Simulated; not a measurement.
# Pd2InDy, PBE: a self-consistent calculation at fixed positions

Program: an electronic-structure code (development build), plane waves with its own PAW datasets. The cell matches entry 1524285 of the Crystallography Open Database, at 1.043 times its volume per atom.

## Input

Lengths are in Å, energies in eV and positions fractional. Keys for the starting density, mixing and convergence are left out.

```yaml
crystal:
  lattice:
    - [0.0, 3.407379, 3.407379]
    - [3.407379, 0.0, 3.407379]
    - [3.407379, 3.407379, 0.0]
  atoms:
    - { symbol: Pd, position: [0.25, 0.25, 0.25] }
    - { symbol: Pd, position: [0.75, 0.75, 0.75] }
    - { symbol: In, position: [0.0, 0.0, 0.0] }
    - { symbol: Dy, position: [0.5, 0.5, 0.5] }
kpoints:
  mp_grid: { grid: [5, 5, 5], shift: [0.0, 0.0, 0.0] }
magnetization:
  spin_polarized: false
scf:
  occupations: { method: fermi_dirac, width: 0.045 }
  lower_state_search: "off"
hamiltonian:
  pseudopotentials: { kind: paw }
  xc: pbe
basis:
  ecutwfc: 420
```

## Result

- Free energy: -30147.8614 eV per cell, -7536.9654 eV per atom (its zero depends on the PAW datasets)
- Energy extrapolated to zero smearing: -30147.7168 eV per cell
- Valence electrons: 69
- k-points at the start of the run: 10
- Spin: not polarised

Electrons near each atom are the smooth valence density's integral over a sphere (radii in Å: Pd 1.40, In 1.40, Dy 1.40). The spheres may overlap, only waves up to 11 Å⁻¹ are summed, and the values aren't ionic charges.

| Atom | Electrons |
|---|---|
| Pd 1 | 17.25 |
| Pd 2 | 17.25 |
| In 3 | 11.49 |
| Dy 4 | 17.98 |

Long-wave Fourier components of the smooth valence density, as the integral over the cell of the density times exp(-iG·r), in electrons:

| h k l | d, Å | Re | Im |
|---|---|---|---|
| 0 0 1 | 3.934 | -5.68 | 0.00 |
| 0 1 0 | 3.934 | -5.68 | 0.00 |
| 1 0 0 | 3.934 | -5.68 | 0.00 |
| 1 1 1 | 3.934 | -5.68 | 0.00 |
| 0 1 1 | 3.407 | -3.45 | 0.00 |
| 1 0 1 | 3.407 | -3.45 | 0.00 |
| 1 1 0 | 3.407 | -3.45 | 0.00 |
| 0 1 -1 | 2.409 | 35.5 | 0.00 |
| 1 0 -1 | 2.409 | 35.5 | 0.00 |
| 1 1 2 | 2.409 | 35.5 | 0.00 |
| 1 2 1 | 2.409 | 35.5 | 0.00 |
| 1 -1 0 | 2.409 | 35.5 | 0.00 |
| 2 1 1 | 2.409 | 35.5 | 0.00 |
| 0 1 2 | 2.055 | -4.04 | 0.00 |

This state isn't known to be the ground state. Spin polarisation was switched off, and a magnetic state may lie much lower.
